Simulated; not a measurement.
# O8W2CuLi2, PBE: a self-consistent calculation at fixed positions

Program: an electronic-structure code (development build), plane waves with its own PAW datasets. The cell is disordered. It was generated, and needn't be a real material.

## Input

Lengths are in Å, energies in eV and positions fractional. Keys for the starting density, mixing and convergence are left out.

```yaml
crystal:
  lattice:
    - [5.758266, -1.319159, -0.56938]
    - [0.09174, 5.109806, 0.443371]
    - [0.347185, -0.407696, 4.747809]
  atoms:
    - { symbol: O, position: [0.791115, 0.211479, 0.575483] }
    - { symbol: O, position: [0.293131, 0.537202, 0.514056] }
    - { symbol: W, position: [0.450761, 0.200193, 0.306817] }
    - { symbol: W, position: [0.254174, 0.680659, 0.047862] }
    - { symbol: Cu, position: [0.840155, 0.827101, 0.120618] }
    - { symbol: O, position: [0.408302, 0.125336, 0.796026] }
    - { symbol: O, position: [0.143948, 0.12939, 0.94539] }
    - { symbol: Li, position: [0.856756, 0.30979, 0.011267] }
    - { symbol: Li, position: [0.591079, 0.532705, 0.754215] }
    - { symbol: O, position: [0.955131, 0.961068, 0.54095] }
    - { symbol: O, position: [0.953258, 0.660314, 0.719618] }
    - { symbol: O, position: [0.005033, 0.462502, 0.442476] }
    - { symbol: O, position: [0.54655, 0.730651, 0.381759] }
kpoints:
  mp_grid: { grid: [3, 4, 4], shift: [0.5, 0.0, 0.5] }
magnetization:
  spin_polarized: false
scf:
  occupations: { method: methfessel_paxton, width: 0.2784 }
  lower_state_search: "off"
hamiltonian:
  pseudopotentials: { kind: paw }
  xc: pbe
basis:
  ecutwfc: 420
```

## Result

- Free energy: -32317.2424 eV per cell, -2485.9417 eV per atom (its zero depends on the PAW datasets)
- Energy extrapolated to zero smearing: -32317.2448 eV per cell
- Valence electrons: 101
- k-points at the start of the run: 24
- Spin: not polarised

Electrons near each atom are the smooth valence density's integral over a sphere (radii in Å: O 0.95, W 1.40, Cu 1.40, Li 1.40). The spheres may overlap, only waves up to 11 Å⁻¹ are summed, and the values aren't ionic charges.

| Atom | Electrons |
|---|---|
| O 1 | 5.42 |
| O 2 | 5.49 |
| W 3 | 11.88 |
| W 4 | 11.94 |
| Cu 5 | 18.40 |
| O 6 | 5.43 |
| O 7 | 5.42 |
| Li 8 | 3.10 |
| Li 9 | 3.29 |
| O 10 | 5.34 |
| O 11 | 5.47 |
| O 12 | 5.43 |
| O 13 | 5.50 |

Long-wave Fourier components of the smooth valence density, as its integral over the cell times exp(-iG·r), in electrons:

| h k l | d, Å | Re | Im |
|---|---|---|---|
| 1 0 0 | 5.799 | 7.11 | 0.44 |
| 0 1 0 | 5.013 | 3.65 | 11.1 |
| 0 0 1 | 4.778 | 2.67 | -11.5 |
| 1 -1 0 | 4.267 | 8.29 | -3.59 |
| 1 0 -1 | 3.698 | 1.31 | -7.52 |
| 1 0 1 | 3.678 | 9.69 | 2.49 |
| 0 1 1 | 3.460 | 16.9 | 9.35 |
| 0 1 -1 | 3.457 | -0.42 | 15.6 |
| 1 1 0 | 3.447 | -5.59 | 20.3 |
| 1 -1 -1 | 3.190 | 4.28 | 1.20 |
| 1 -1 1 | 3.175 | 12.2 | -12.9 |
| 2 0 0 | 2.900 | 1.32 | 23.3 |
| 1 1 -1 | 2.799 | -12.1 | -3.30 |
| 1 1 1 | 2.792 | 6.51 | 7.68 |

This state isn't known to be the ground state.
